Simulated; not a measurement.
# Mn4Ru4Si4, a composed functional: a self-consistent calculation at fixed positions

Program: an electronic-structure code (development build), plane waves with its own PAW datasets. The cell is a known structure type with other elements put in, then strained and with its atoms displaced. It was generated, and needn't be a real material.

## Input

Lengths are in Å, energies in eV and positions fractional. Keys for the starting density, mixing and convergence are left out.

```yaml
crystal:
  lattice:
    - [5.772229, -0.006059, 0.013557]
    - [-0.003843, 3.679237, -0.000494]
    - [0.015966, -0.000917, 6.707471]
  atoms:
    - { symbol: Mn, position: [0.994941, 0.240497, 0.201131] }
    - { symbol: Mn, position: [0.497177, 0.739143, 0.673163] }
    - { symbol: Mn, position: [0.530682, 0.253276, 0.315984] }
    - { symbol: Mn, position: [0.981349, 0.76621, 0.804433] }
    - { symbol: Ru, position: [0.14787, 0.278651, 0.543902] }
    - { symbol: Ru, position: [0.373975, 0.772348, 0.049533] }
    - { symbol: Ru, position: [0.660115, 0.250843, 0.944005] }
    - { symbol: Ru, position: [0.855534, 0.741807, 0.450401] }
    - { symbol: Si, position: [0.754135, 0.275463, 0.638058] }
    - { symbol: Si, position: [0.731326, 0.743748, 0.105925] }
    - { symbol: Si, position: [0.261009, 0.242021, 0.897733] }
    - { symbol: Si, position: [0.264638, 0.754503, 0.371285] }
kpoints:
  mp_grid: { grid: [3, 5, 3], shift: [0.5, 0.0, 0.0] }
magnetization:
  spin_polarized: false
scf:
  occupations: { method: fermi_dirac, width: 0.0643 }
  lower_state_search: "off"
hamiltonian:
  pseudopotentials: { kind: paw }
  xc:
    exchange: { pbe: { weight: 1.0, kappa: 0.48, mu: 0.1799 } }
    correlation: lyp
basis:
  ecutwfc: 420
```

## Result

- Free energy: -41398.4188 eV per cell, -3449.8682 eV per atom (its zero depends on the PAW datasets)
- Energy extrapolated to zero smearing: -41398.3184 eV per cell
- Valence electrons: 140
- k-points at the start of the run: 23
- Spin: not polarised

Electrons near each atom are the smooth valence density's integral over a sphere (radii in Å: Mn 1.40, Ru 1.40, Si 1.40). The spheres may overlap, only waves up to 11 Å⁻¹ are summed, and the values aren't ionic charges.

| Atom | Electrons |
|---|---|
| Mn 1 | 14.91 |
| Mn 2 | 14.95 |
| Mn 3 | 14.94 |
| Mn 4 | 14.91 |
| Ru 5 | 15.90 |
| Ru 6 | 16.24 |
| Ru 7 | 16.26 |
| Ru 8 | 15.93 |
| Si 9 | 4.90 |
| Si 10 | 5.09 |
| Si 11 | 4.55 |
| Si 12 | 4.59 |

Long-wave Fourier components of the smooth valence density, as its integral over the cell times exp(-iG·r), in electrons:

| h k l | d, Å | Re | Im |
|---|---|---|---|
| 0 0 1 | 6.707 | -2.70 | -0.43 |
| 1 0 0 | 5.772 | -0.94 | 6.02 |
| 1 0 1 | 4.385 | -10.6 | 1.82 |
| 1 0 -1 | 4.365 | -10.8 | 1.24 |
| 0 1 0 | 3.679 | -0.48 | 0.03 |
| 0 0 2 | 3.354 | 3.46 | 0.96 |
| 0 1 -1 | 3.226 | 28.7 | 0.61 |
| 0 1 1 | 3.225 | -19.1 | -1.35 |
| 1 -1 0 | 3.106 | -0.82 | 1.57 |
| 1 1 0 | 3.100 | 1.42 | -2.13 |
| 1 0 2 | 2.906 | -18.9 | 0.11 |
| 1 0 -2 | 2.894 | 12.0 | -4.90 |
| 2 0 0 | 2.886 | 26.7 | 0.70 |
| 1 -1 1 | 2.821 | -21.8 | 1.84 |

This state isn't known to be the ground state.
